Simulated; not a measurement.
# Ag4Se2, HSE06: a self-consistent calculation at fixed positions

Program: an electronic-structure code (development build), plane waves with its own PAW datasets. The cell is a known structure type with other elements put in, then strained and with its atoms displaced. It was generated, and needn't be a real material.

## Input

Lengths are in Å, energies in eV and positions fractional. Keys for the starting density, mixing and convergence are left out.

```yaml
crystal:
  lattice:
    - [4.285234, -0.016083, 0.018588]
    - [-0.026269, 6.839535, 0.060341]
    - [-1.393041, 0.075029, 7.989086]
  atoms:
    - { symbol: Ag, position: [0.5267, 0.93801, 0.524828] }
    - { symbol: Ag, position: [0.5589, 0.506491, 0.489352] }
    - { symbol: Se, position: [0.159612, 0.198309, 0.282005] }
    - { symbol: Se, position: [0.764908, 0.751187, 0.714467] }
    - { symbol: Ag, position: [0.817144, 0.358402, 0.86632] }
    - { symbol: Ag, position: [0.1826, 0.896165, 0.090666] }
kpoints:
  mp_grid: { grid: [3, 2, 1], shift: [0, 0, 0] }
magnetization:
  spin_polarized: false
scf:
  occupations: { method: gaussian, width: 0.1512 }
hamiltonian:
  pseudopotentials: { kind: paw }
  xc: hse06
basis:
  ecutwfc: 420
```

## Result

The hybrid ran on the mesh above. Its free energy and density were then corrected to a 4×3×3 mesh, by adding the change that a PBE run showed between the two meshes.

- Free energy: -41312.4172 eV per cell, -6885.4029 eV per atom (its zero depends on the PAW datasets)
- Valence electrons: 108
- k-points at the start of the run: 4
- Spin: not polarised

Electrons near each atom are the smooth valence density's integral over a sphere (radii in Å: Ag 1.40, Se 1.40). The spheres may overlap, only waves up to 11 Å⁻¹ are summed, and the values aren't ionic charges.

| Atom | Electrons |
|---|---|
| Ag 1 | 18.23 |
| Ag 2 | 17.89 |
| Se 3 | 14.79 |
| Se 4 | 15.31 |
| Ag 5 | 17.72 |
| Ag 6 | 17.80 |

Long-wave Fourier components of the smooth valence density, as the integral over the cell of the density times exp(-iG·r), in electrons:

| h k l | d, Å | Re | Im |
|---|---|---|---|
| 0 0 1 | 7.994 | -14.9 | 5.12 |
| 0 1 0 | 6.839 | 6.45 | 5.14 |
| 0 1 1 | 5.242 | -8.41 | -23.0 |
| 0 1 -1 | 5.152 | 17.4 | 8.11 |
| 1 0 0 | 4.225 | -8.53 | 10.0 |
| 1 0 -1 | 4.024 | 76.3 | -5.20 |
| 0 0 2 | 3.997 | 10.2 | -1.93 |
| 1 -1 0 | 3.601 | 8.30 | -12.7 |
| 1 1 0 | 3.587 | -1.52 | -36.3 |
| 1 0 1 | 3.501 | -4.14 | -15.5 |
| 1 -1 -1 | 3.488 | -15.7 | -6.08 |
| 0 1 2 | 3.478 | 29.8 | -13.1 |
| 1 1 -1 | 3.448 | 23.4 | 5.36 |
| 0 1 -2 | 3.425 | -28.7 | 32.7 |

This state isn't known to be the ground state.
